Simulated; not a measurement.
# TiIr, r2SCAN +U: a self-consistent calculation at fixed positions

Program: an electronic-structure code (development build), plane waves with its own PAW datasets. The cell is a known structure type with other elements put in, then strained and with its atoms displaced. It was generated, and needn't be a real material.

## Input

Lengths are in Å, energies in eV and positions fractional. Keys for the starting density, mixing and convergence are left out.

```yaml
crystal:
  lattice:
    - [3.030184, 0.078224, -0.078044]
    - [0.078224, 3.089839, -0.059484]
    - [-0.078044, -0.059484, 3.097979]
  atoms:
    - { symbol: Ti, position: [0.565362, 0.420885, 0.541552] }
    - { symbol: Ir, position: [0.08609, 0.981199, 0.911184] }
kpoints:
  mp_grid: { grid: [6, 6, 6], shift: [0.5, 0.0, 0.0] }
magnetization:
  spin_polarized: false
scf:
  occupations: { method: fermi_dirac }
  lower_state_search: "off"
hamiltonian:
  pseudopotentials: { kind: paw }
  xc: r2scan
  hubbard:
    projectors: all-electron-ortho-atomic
    sites: [{ species: Ti, l: d, u_eff: 1.88 }]
basis:
  ecutwfc: 500
```

## Result

- Free energy: -14452.2385 eV per cell, -7226.1193 eV per atom (its zero depends on the PAW datasets)
- Energy extrapolated to zero smearing: -14452.1999 eV per cell
- Valence electrons: 29
- k-points at the start of the run: 108
- Spin: not polarised

Electrons near each atom are the smooth valence density's integral over a sphere (radii in Å: Ti 1.40, Ir 1.40). The spheres may overlap, only waves up to 11 Å⁻¹ are summed, and the values aren't ionic charges.

| Atom | Electrons |
|---|---|
| Ti 1 | 11.53 |
| Ir 2 | 16.40 |

Eigenvalues of the Hubbard occupation matrices (for one spin):

- Ti 1 3d: 0.20 0.23 0.30 0.31 0.40

Long-wave Fourier components of the smooth valence density, as the integral over the cell of the density times exp(-iG·r), in electrons:

| h k l | d, Å | Re | Im |
|---|---|---|---|
| 0 0 1 | 3.093 | 1.50 | 7.48 |
| 0 1 0 | 3.085 | 3.68 | -2.38 |
| 1 0 0 | 3.025 | 1.97 | -2.30 |
| 0 1 -1 | 2.225 | 10.1 | 0.82 |
| 1 0 -1 | 2.218 | 8.43 | -6.85 |
| 1 1 0 | 2.216 | 11.6 | -2.31 |
| 0 1 1 | 2.146 | 10.1 | 5.23 |
| 1 0 1 | 2.111 | 10.2 | -3.06 |
| 1 -1 0 | 2.108 | 8.05 | -7.82 |
| 1 1 -1 | 1.857 | -1.40 | -5.52 |
| 1 1 1 | 1.750 | 0.30 | 1.28 |
| 1 -1 -1 | 1.750 | -1.68 | -1.57 |
| 1 -1 1 | 1.734 | 2.59 | 3.15 |
| 0 0 2 | 1.547 | 4.09 | 1.23 |

This state isn't known to be the ground state.
